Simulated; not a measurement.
# C2PtRb2, LDA: a self-consistent calculation at fixed positions

Program: an electronic-structure code (development build), plane waves with its own PAW datasets. The cell matches entry 1526414 of the Crystallography Open Database, at 1.020 times its volume per atom.

## Input

Lengths are in Å, energies in eV and positions fractional. Keys for the starting density, mixing and convergence are left out.

```yaml
crystal:
  lattice:
    - [5.40379346, 0.0, 0.0]
    - [-2.70189673, 4.67982524, 0.0]
    - [0.0, 0.0, 5.25855292]
  atoms:
    - { symbol: C, position: [0.0, 0.0, 0.3794] }
    - { symbol: C, position: [0.0, 0.0, 0.6206] }
    - { symbol: Pt, position: [0.0, 0.0, 0.0] }
    - { symbol: Rb, position: [0.3333, 0.6667, 0.2758] }
    - { symbol: Rb, position: [0.6667, 0.3333, 0.7242] }
kpoints:
  mp_grid: { grid: [4, 4, 4], shift: [0.0, 0.0, 0.0] }
magnetization:
  spin_polarized: false
scf:
  occupations: { method: fermi_dirac }
  lower_state_search: "off"
hamiltonian:
  pseudopotentials: { kind: paw }
  xc: lda
basis:
  ecutwfc: 420
```

## Result

- Free energy: -19072.4278 eV per cell, -3814.4856 eV per atom (its zero depends on the PAW datasets)
- Energy extrapolated to zero smearing: -19072.4269 eV per cell
- Valence electrons: 44
- k-points at the start of the run: 24
- Spin: not polarised

Electrons near each atom are the smooth valence density's integral over a sphere (radii in Å: C 1.06, Pt 1.40, Rb 1.40). The spheres may overlap, only waves up to 11 Å⁻¹ are summed, and the values aren't ionic charges.

| Atom | Electrons |
|---|---|
| C 1 | 4.29 |
| C 2 | 4.29 |
| Pt 3 | 17.23 |
| Rb 4 | 7.46 |
| Rb 5 | 7.46 |

Long-wave Fourier components of the smooth valence density, as its integral over the cell times exp(-iG·r), in electrons:

| h k l | d, Å | Re | Im |
|---|---|---|---|
| 0 0 1 | 5.259 | 8.17 | 0.00 |
| 1 0 0 | 4.680 | 14.9 | 0.00 |
| 0 1 0 | 4.680 | 14.9 | 0.00 |
| 1 -1 0 | 4.680 | 14.9 | 0.00 |
| 0 1 1 | 3.496 | 17.7 | 0.00 |
| 0 1 -1 | 3.496 | 0.68 | 0.00 |
| 1 0 1 | 3.496 | 0.68 | 0.00 |
| 1 0 -1 | 3.496 | 17.7 | 0.00 |
| 1 -1 1 | 3.496 | 17.7 | 0.00 |
| 1 -1 -1 | 3.496 | 0.69 | 0.00 |
| 1 1 0 | 2.702 | 20.8 | 0.00 |
| 2 -1 0 | 2.702 | 20.8 | 0.00 |
| 1 -2 0 | 2.702 | 20.8 | 0.00 |
| 0 0 2 | 2.629 | 3.30 | 0.00 |

This state isn't known to be the ground state.
